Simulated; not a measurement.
# TiO3La, r2SCAN +U: a self-consistent calculation at fixed positions

Program: an electronic-structure code (development build), plane waves with its own PAW datasets. The cell is a known structure type with other elements put in, at an estimated volume. It was generated, and needn't be a real material.

## Input

Lengths are in Å, energies in eV and positions fractional. Keys for the starting density, mixing and convergence are left out.

```yaml
crystal:
  lattice:
    - [4.15249791, 0.0, 0.0]
    - [0.0, 4.15249791, 0.0]
    - [0.0, 0.0, 4.15249791]
  symmetry: { detect: false, time_reversal: true }
  atoms:
    - { symbol: Ti, position: [0.0, 0.0, 0.0], spin: 1.0 }
    - { symbol: O, position: [0.5, 0.0, 0.0] }
    - { symbol: O, position: [0.0, 0.5, 0.0] }
    - { symbol: O, position: [0.0, 0.0, 0.5] }
    - { symbol: La, position: [0.5, 0.5, 0.5] }
kpoints:
  mp_grid: { grid: [4, 4, 4], shift: [0.5, 0.5, 0.5] }
magnetization:
  spin_polarized: true
scf:
  occupations: { method: gaussian, width: 0.0469 }
hamiltonian:
  pseudopotentials: { kind: paw }
  xc: r2scan
  hubbard:
    projectors: all-electron-ortho-atomic
    sites: [{ species: Ti, l: d, u_eff: 2.5 }]
basis:
  ecutwfc: 500
```

## Result

- Free energy: -10481.7484 eV per cell, -2096.3497 eV per atom (its zero depends on the PAW datasets)
- Energy extrapolated to zero smearing: -10481.7484 eV per cell
- Valence electrons: 41
- k-points at the start of the run: 32
- Spin: collinear
- Total spin moment of the cell: about 1.0 μB

Electrons near each atom are the smooth valence density's integral over a sphere (radii in Å: Ti 1.40, O 0.95, La 1.40). The spheres may overlap, only waves up to 11 Å⁻¹ are summed, and the values aren't ionic charges. The spin moments are the program's own, from other spheres that don't overlap.

| Atom | Electrons | Spin moment, μB |
|---|---|---|
| Ti 1 | 11.27 | 0.71 |
| O 2 | 5.69 | 0.01 |
| O 3 | 5.69 | -0.01 |
| O 4 | 5.69 | -0.01 |
| La 5 | 7.93 | 0.04 |

Eigenvalues of the Hubbard occupation matrices (spin up; spin down):

- Ti 1 3d: 0.10 0.11 0.21 0.22 0.95; 0.08 0.09 0.09 0.20 0.20

Long-wave Fourier components of the smooth valence density, as its integral over the cell times exp(-iG·r), in electrons:

| h k l | d, Å | Re | Im |
|---|---|---|---|
| 0 0 1 | 4.152 | 8.14 | 0.00 |
| 0 1 0 | 4.152 | 8.14 | 0.00 |
| 1 0 0 | 4.152 | 8.07 | 0.00 |
| 0 1 1 | 2.936 | 6.50 | 0.00 |
| 0 1 -1 | 2.936 | 6.28 | 0.00 |
| 1 0 1 | 2.936 | 6.37 | 0.00 |
| 1 0 -1 | 2.936 | 6.37 | 0.00 |
| 1 1 0 | 2.936 | 6.37 | 0.00 |
| 1 -1 0 | 2.936 | 6.37 | 0.00 |
| 1 1 1 | 2.397 | -7.91 | 0.00 |
| 1 1 -1 | 2.397 | -8.02 | 0.00 |
| 1 -1 1 | 2.397 | -8.03 | 0.00 |
| 1 -1 -1 | 2.397 | -7.91 | 0.00 |
| 0 0 2 | 2.076 | 16.3 | 0.00 |

This state isn't known to be the ground state.
